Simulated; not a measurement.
# O3Sn2K2, a composed functional: a self-consistent calculation at fixed positions

Program: an electronic-structure code (development build), plane waves with its own PAW datasets. The cell is strained, with displaced atoms. It was generated, and needn't be a real material.

## Input

Lengths are in Å, energies in eV and positions fractional. Keys for the starting density, mixing and convergence are left out.

```yaml
crystal:
  lattice:
    - [3.045077, 1.677968, 4.595571]
    - [-3.246144, 1.717849, 4.707433]
    - [-0.065996, -3.472965, 4.679487]
  atoms:
    - { symbol: O, position: [0.9942, 0.991499, 0.514965] }
    - { symbol: O, position: [0.482474, 0.025851, 0.022948] }
    - { symbol: O, position: [0.97928, 0.450233, 0.039611] }
    - { symbol: Sn, position: [0.214637, 0.252166, 0.240897] }
    - { symbol: Sn, position: [0.806092, 0.784063, 0.748523] }
    - { symbol: K, position: [0.995789, 0.001754, 0.98324] }
    - { symbol: K, position: [0.468972, 0.456555, 0.553518] }
kpoints:
  mp_grid: { grid: [4, 4, 4], shift: [0.5, 0.0, 0.5] }
magnetization:
  spin_polarized: false
scf:
  occupations: { method: fermi_dirac }
  lower_state_search: "off"
hamiltonian:
  pseudopotentials: { kind: paw }
  xc: { exchange: r2scan, correlation: pbesol }
basis:
  ecutwfc: 500
```

## Result

- Free energy: -16897.2796 eV per cell, -2413.8971 eV per atom (its zero depends on the PAW datasets)
- Energy extrapolated to zero smearing: -16897.2796 eV per cell
- Valence electrons: 64
- k-points at the start of the run: 32
- Spin: not polarised

Electrons near each atom are the smooth valence density's integral over a sphere (radii in Å: O 0.95, Sn 1.40, K 1.40). The spheres may overlap, only waves up to 11 Å⁻¹ are summed, and the values aren't ionic charges.

| Atom | Electrons |
|---|---|
| O 1 | 6.03 |
| O 2 | 5.72 |
| O 3 | 5.82 |
| Sn 4 | 12.88 |
| Sn 5 | 13.11 |
| K 6 | 7.86 |
| K 7 | 7.84 |

Long-wave Fourier components of the smooth valence density, as its integral over the cell times exp(-iG·r), in electrons:

| h k l | d, Å | Re | Im |
|---|---|---|---|
| 0 1 0 | 5.085 | 8.10 | -4.59 |
| 1 0 0 | 4.928 | 11.6 | -1.25 |
| 0 0 1 | 4.867 | 6.19 | 1.32 |
| 1 1 1 | 4.658 | -24.3 | 1.12 |
| 0 1 1 | 4.322 | -13.1 | 0.14 |
| 1 0 1 | 4.222 | -12.3 | 0.46 |
| 1 1 0 | 4.134 | -11.5 | 4.67 |
| 1 -1 0 | 3.144 | 22.7 | 0.15 |
| 0 1 -1 | 3.040 | 21.7 | -3.33 |
| 1 0 -1 | 3.006 | 20.4 | 0.64 |
| 1 2 1 | 2.969 | 18.3 | 2.52 |
| 1 1 2 | 2.910 | 19.6 | -0.30 |
| 2 1 1 | 2.875 | 16.9 | -2.19 |
| 0 2 1 | 2.652 | 0.67 | -0.44 |

This state isn't known to be the ground state.
